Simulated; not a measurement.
# SbNaF5, a composed functional: a self-consistent calculation at fixed positions

Program: an electronic-structure code (development build), plane waves with its own PAW datasets. The cell is a crystal's, with a point defect. It was generated, and needn't be a real material.

## Input

Lengths are in Å, energies in eV and positions fractional. Keys for the starting density, mixing and convergence are left out.

```yaml
crystal:
  lattice:
    - [-0.000197, 4.142004, 4.141982]
    - [4.142147, -0.000201, 4.141986]
    - [4.141984, 4.141845, -3.9e-05]
  atoms:
    - { symbol: Sb, position: [0.001286, 0.016071, 0.998784] }
    - { symbol: Na, position: [0.490186, 0.502253, 0.518231] }
    - { symbol: F, position: [0.775021, 0.224489, 0.236107] }
    - { symbol: F, position: [0.210516, 0.784116, 0.218379] }
    - { symbol: F, position: [0.220231, 0.774322, 0.780841] }
    - { symbol: F, position: [0.228332, 0.237112, 0.765997] }
    - { symbol: F, position: [0.771728, 0.765654, 0.233281] }
kpoints:
  mp_grid: { grid: [4, 4, 4], shift: [0.0, 0.0, 0.0] }
magnetization:
  spin_polarized: false
scf:
  occupations: { method: fermi_dirac }
  lower_state_search: "off"
hamiltonian:
  pseudopotentials: { kind: paw }
  xc: { exchange: rpw86, correlation: lyp }
basis:
  ecutwfc: 420
```

## Result

- Free energy: -12109.9623 eV per cell, -1729.9946 eV per atom (its zero depends on the PAW datasets)
- Energy extrapolated to zero smearing: -12109.9092 eV per cell
- Valence electrons: 59
- k-points at the start of the run: 36
- Spin: not polarised

Electrons near each atom are the smooth valence density's integral over a sphere (radii in Å: Sb 1.40, Na 1.40, F 0.96). The spheres may overlap, only waves up to 11 Å⁻¹ are summed, and the values aren't ionic charges.

| Atom | Electrons |
|---|---|
| Sb 1 | 14.34 |
| Na 2 | 8.36 |
| F 3 | 6.76 |
| F 4 | 6.81 |
| F 5 | 6.74 |
| F 6 | 6.76 |
| F 7 | 6.70 |

Long-wave Fourier components of the smooth valence density, as its integral over the cell times exp(-iG·r), in electrons:

| h k l | d, Å | Re | Im |
|---|---|---|---|
| 0 1 0 | 4.783 | 8.16 | 5.31 |
| 1 0 0 | 4.783 | 9.24 | -6.72 |
| 0 0 1 | 4.783 | 8.12 | -5.46 |
| 1 1 1 | 4.783 | 8.32 | -6.88 |
| 0 1 1 | 4.142 | 24.6 | -1.51 |
| 1 0 1 | 4.142 | 37.3 | -3.37 |
| 1 1 0 | 4.142 | 24.3 | -0.24 |
| 1 -1 0 | 2.929 | 10.8 | -1.04 |
| 1 0 -1 | 2.929 | -0.37 | 0.62 |
| 1 2 1 | 2.929 | -0.64 | -1.68 |
| 0 1 -1 | 2.929 | 10.2 | 2.54 |
| 2 1 1 | 2.929 | 10.6 | -3.51 |
| 1 1 2 | 2.929 | 10.5 | -3.29 |
| 1 -1 -1 | 2.498 | -0.20 | -5.47 |

This state isn't known to be the ground state.
